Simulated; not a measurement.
# Nb4Ir4Si4, a composed functional +U: a self-consistent calculation at fixed positions

Program: an electronic-structure code (development build), plane waves with its own PAW datasets. The cell is a known structure type with other elements put in, then strained and with its atoms displaced. It was generated, and needn't be a real material.

## Input

Lengths are in Å, energies in eV and positions fractional. Keys for the starting density, mixing and convergence are left out.

```yaml
crystal:
  lattice:
    - [6.361834, 0.070093, 0.064666]
    - [0.041732, 3.804357, 0.00866]
    - [0.074198, 0.016689, 7.343044]
  atoms:
    - { symbol: Nb, position: [0.032246, 0.259047, 0.171654] }
    - { symbol: Nb, position: [0.460062, 0.747955, 0.676473] }
    - { symbol: Nb, position: [0.537707, 0.271702, 0.322365] }
    - { symbol: Nb, position: [0.981559, 0.755416, 0.855741] }
    - { symbol: Ir, position: [0.150073, 0.234576, 0.566759] }
    - { symbol: Ir, position: [0.344203, 0.770534, 0.061549] }
    - { symbol: Ir, position: [0.651929, 0.273512, 0.935775] }
    - { symbol: Ir, position: [0.842951, 0.743442, 0.434407] }
    - { symbol: Si, position: [0.769109, 0.254092, 0.629264] }
    - { symbol: Si, position: [0.731071, 0.744797, 0.1321] }
    - { symbol: Si, position: [0.272048, 0.246514, 0.874073] }
    - { symbol: Si, position: [0.230713, 0.751727, 0.382946] }
kpoints:
  mp_grid: { grid: [3, 5, 3], shift: [0.5, 0.5, 0.5] }
magnetization:
  spin_polarized: false
scf:
  occupations: { method: methfessel_paxton, width: 0.1943 }
  lower_state_search: "off"
hamiltonian:
  pseudopotentials: { kind: paw }
  xc: { exchange: rpbe, correlation: pbe }
  hubbard:
    projectors: all-electron-ortho-atomic
    sites: [{ species: Ir, l: d, u_eff: 2.57 }]
basis:
  ecutwfc: 420
```

## Result

- Free energy: -68588.6590 eV per cell, -5715.7216 eV per atom (its zero depends on the PAW datasets)
- Energy extrapolated to zero smearing: -68588.6615 eV per cell
- Valence electrons: 136
- k-points at the start of the run: 23
- Spin: not polarised

Electrons near each atom are the smooth valence density's integral over a sphere (radii in Å: Nb 1.40, Ir 1.40, Si 1.40). The spheres may overlap, only waves up to 11 Å⁻¹ are summed, and the values aren't ionic charges.

| Atom | Electrons |
|---|---|
| Nb 1 | 11.38 |
| Nb 2 | 11.37 |
| Nb 3 | 11.36 |
| Nb 4 | 11.39 |
| Ir 5 | 16.42 |
| Ir 6 | 16.44 |
| Ir 7 | 16.41 |
| Ir 8 | 16.42 |
| Si 9 | 4.11 |
| Si 10 | 4.27 |
| Si 11 | 4.32 |
| Si 12 | 4.16 |

Eigenvalues of the Hubbard occupation matrices (for one spin):

- Ir 5 5d: 0.77 0.81 0.82 0.82 0.86
- Ir 6 5d: 0.78 0.80 0.80 0.82 0.86
- Ir 7 5d: 0.78 0.80 0.81 0.82 0.87
- Ir 8 5d: 0.77 0.81 0.81 0.83 0.86

Long-wave Fourier components of the smooth valence density, as the integral over the cell of the density times exp(-iG·r), in electrons:

| h k l | d, Å | Re | Im |
|---|---|---|---|
| 0 0 1 | 7.342 | 2.44 | -0.69 |
| 1 0 0 | 6.360 | 0.37 | -0.92 |
| 1 0 1 | 4.856 | -8.18 | -1.43 |
| 1 0 -1 | 4.760 | -12.5 | 0.04 |
| 0 1 0 | 3.804 | -1.08 | 0.17 |
| 0 0 2 | 3.671 | 16.1 | 1.25 |
| 0 1 1 | 3.383 | -5.00 | 1.84 |
| 0 1 -1 | 3.372 | 4.43 | 0.02 |
| 1 1 0 | 3.296 | 2.58 | -4.06 |
| 1 -1 0 | 3.233 | 0.32 | -3.84 |
| 1 0 2 | 3.208 | -22.5 | 0.75 |
| 2 0 0 | 3.180 | 6.36 | -1.48 |
| 1 0 -2 | 3.152 | 27.4 | -0.14 |
| 1 1 1 | 3.023 | 24.8 | 2.21 |

This state isn't known to be the ground state.
